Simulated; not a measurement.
# N8Co, r2SCAN: a self-consistent calculation at fixed positions

Program: an electronic-structure code (development build), plane waves with its own PAW datasets. The cell is a crystal's, with a point defect. It was generated, and needn't be a real material.

## Input

Lengths are in Å, energies in eV and positions fractional. Keys for the starting density, mixing and convergence are left out.

```yaml
crystal:
  lattice:
    - [7.43086, -0.023315, -0.005208]
    - [-0.015635, 4.983225, 0.018379]
    - [3.709641, 0.018812, 8.257157]
  atoms:
    - { symbol: "N", position: [0.191393, 0.027555, 0.254187] }
    - { symbol: "N", position: [0.695754, 0.023487, 0.233527] }
    - { symbol: "N", position: [0.308898, 0.982329, 0.751379] }
    - { symbol: "N", position: [0.824519, 0.997333, 0.739664] }
    - { symbol: "N", position: [0.192897, 0.485693, 0.753312] }
    - { symbol: "N", position: [0.691996, 0.491524, 0.747913] }
    - { symbol: "N", position: [0.311608, 0.517539, 0.250296] }
    - { symbol: "N", position: [0.800565, 0.512052, 0.249131] }
    - { symbol: Co, position: [0.548566, 0.837318, 0.051678], spin: 3.0 }
kpoints:
  mp_grid: { grid: [3, 4, 2], shift: [0.0, 0.5, 0.5] }
magnetization:
  spin_polarized: true
scf:
  occupations: { method: fermi_dirac, width: 0.0316 }
hamiltonian:
  pseudopotentials: { kind: paw }
  xc: r2scan
total_charge: -1
basis:
  ecutwfc: 500
```

## Result

- Free energy: -8171.9669 eV per cell, -907.9963 eV per atom (its zero depends on the PAW datasets)
- Energy extrapolated to zero smearing: -8171.9669 eV per cell
- Valence electrons: 58
- k-points at the start of the run: 12
- Spin: collinear
- Total spin moment of the cell: about 2.0 μB

Electrons near each atom are the smooth valence density's integral over a sphere (radii in Å: N 1.02, Co 1.39). The spheres may overlap, only waves up to 11 Å⁻¹ are summed, and the values aren't ionic charges. The spin moments are the program's own, from other spheres that don't overlap.

| Atom | Electrons | Spin moment, μB |
|---|---|---|
| N 1 | 4.11 | 2.29 |
| N 2 | 4.17 | 1.96 |
| N 3 | 4.06 | -2.50 |
| N 4 | 4.14 | 2.14 |
| N 5 | 4.05 | 2.52 |
| N 6 | 4.09 | -2.37 |
| N 7 | 4.16 | -1.95 |
| N 8 | 4.07 | -2.46 |
| Co 9 | 15.69 | 2.29 |

Long-wave Fourier components of the smooth valence density, as its integral over the cell times exp(-iG·r), in electrons:

| h k l | d, Å | Re | Im |
|---|---|---|---|
| 0 0 1 | 8.260 | 15.4 | -5.33 |
| 1 0 0 | 6.780 | -14.8 | 4.88 |
| 1 0 1 | 6.773 | -13.0 | 10.0 |
| 0 1 0 | 4.983 | 7.84 | 12.0 |
| 1 0 -1 | 4.427 | -14.9 | -0.69 |
| 1 0 2 | 4.421 | -6.66 | 12.0 |
| 0 1 1 | 4.281 | 10.5 | 9.25 |
| 0 1 -1 | 4.253 | 3.67 | 13.8 |
| 0 0 2 | 4.130 | -20.2 | -9.55 |
| 1 -1 0 | 4.032 | -2.79 | 14.0 |
| 1 -1 1 | 4.019 | 0.88 | 14.2 |
| 1 1 1 | 4.009 | -13.0 | -4.78 |
| 1 1 0 | 3.999 | -9.44 | -9.42 |
| 2 0 1 | 3.715 | 7.30 | -10.5 |

This state isn't known to be the ground state.
